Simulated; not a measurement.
# AsF3, a composed functional: a self-consistent calculation at fixed positions

Program: an electronic-structure code (development build), plane waves with its own PAW datasets. The system is an isolated atom, molecule or cluster in a periodic box.

## Input

Lengths are in Å, energies in eV and positions fractional. Keys for the starting density, mixing and convergence are left out.

```yaml
crystal:
  lattice:
    - [12.062811, 0.0, 0.0]
    - [0.0, 10.403667, 0.0]
    - [0.0, 0.0, 12.058902]
  atoms:
    - { symbol: As, position: [0.527640902, 0.494794505, 0.506542372] }
    - { symbol: F, position: [0.6038312, 0.540651453, 0.60370278] }
    - { symbol: F, position: [0.578285897, 0.459348547, 0.39629722] }
    - { symbol: F, position: [0.3961688, 0.4826042, 0.521600673] }
kpoints:
  mp_grid: { grid: [1, 1, 1], shift: [0.0, 0.0, 0.0] }
magnetization:
  spin_polarized: false
scf:
  occupations: { method: fermi_dirac, width: 0.0413 }
  lower_state_search: "off"
hamiltonian:
  pseudopotentials: { kind: paw }
  xc: { exchange: { pbe: 0.25, rpw86: 0.75 }, correlation: lda }
basis:
  ecutwfc: 420
```

## Result

- Free energy: -7379.7130 eV per cell, -1844.9283 eV per atom (its zero depends on the PAW datasets)
- Energy extrapolated to zero smearing: -7379.7130 eV per cell
- Valence electrons: 36
- k-points at the start of the run: 1
- Spin: not polarised

Electrons near each atom are the smooth valence density's integral over a sphere (radii in Å: As 1.40, F 0.96). The spheres may overlap, only waves up to 11 Å⁻¹ are summed, and the values aren't ionic charges.

| Atom | Electrons |
|---|---|
| As 1 | 18.12 |
| F 2 | 6.90 |
| F 3 | 6.99 |
| F 4 | 6.86 |

Long-wave Fourier components of the smooth valence density, as its integral over the cell times exp(-iG·r), in electrons:

| h k l | d, Å | Re | Im |
|---|---|---|---|
| 1 0 0 | 12.063 | -31.2 | 5.72 |
| 0 0 1 | 12.059 | -32.2 | 1.56 |
| 0 1 0 | 10.404 | -34.4 | -1.20 |
| 1 0 1 | 8.528 | 27.9 | -5.03 |
| 1 0 -1 | 8.528 | 28.2 | -3.13 |
| 1 1 0 | 7.878 | 29.2 | -4.16 |
| 1 -1 0 | 7.878 | 30.4 | -6.50 |
| 0 1 1 | 7.877 | 28.8 | -0.34 |
| 0 1 -1 | 7.877 | 32.8 | 2.68 |
| 1 1 1 | 6.596 | -24.6 | 2.42 |
| 1 1 -1 | 6.596 | -28.0 | 2.94 |
| 1 -1 1 | 6.596 | -29.0 | 7.01 |
| 1 -1 -1 | 6.596 | -25.9 | 2.78 |
| 2 0 0 | 6.031 | 19.3 | -9.92 |

This state isn't known to be the ground state.
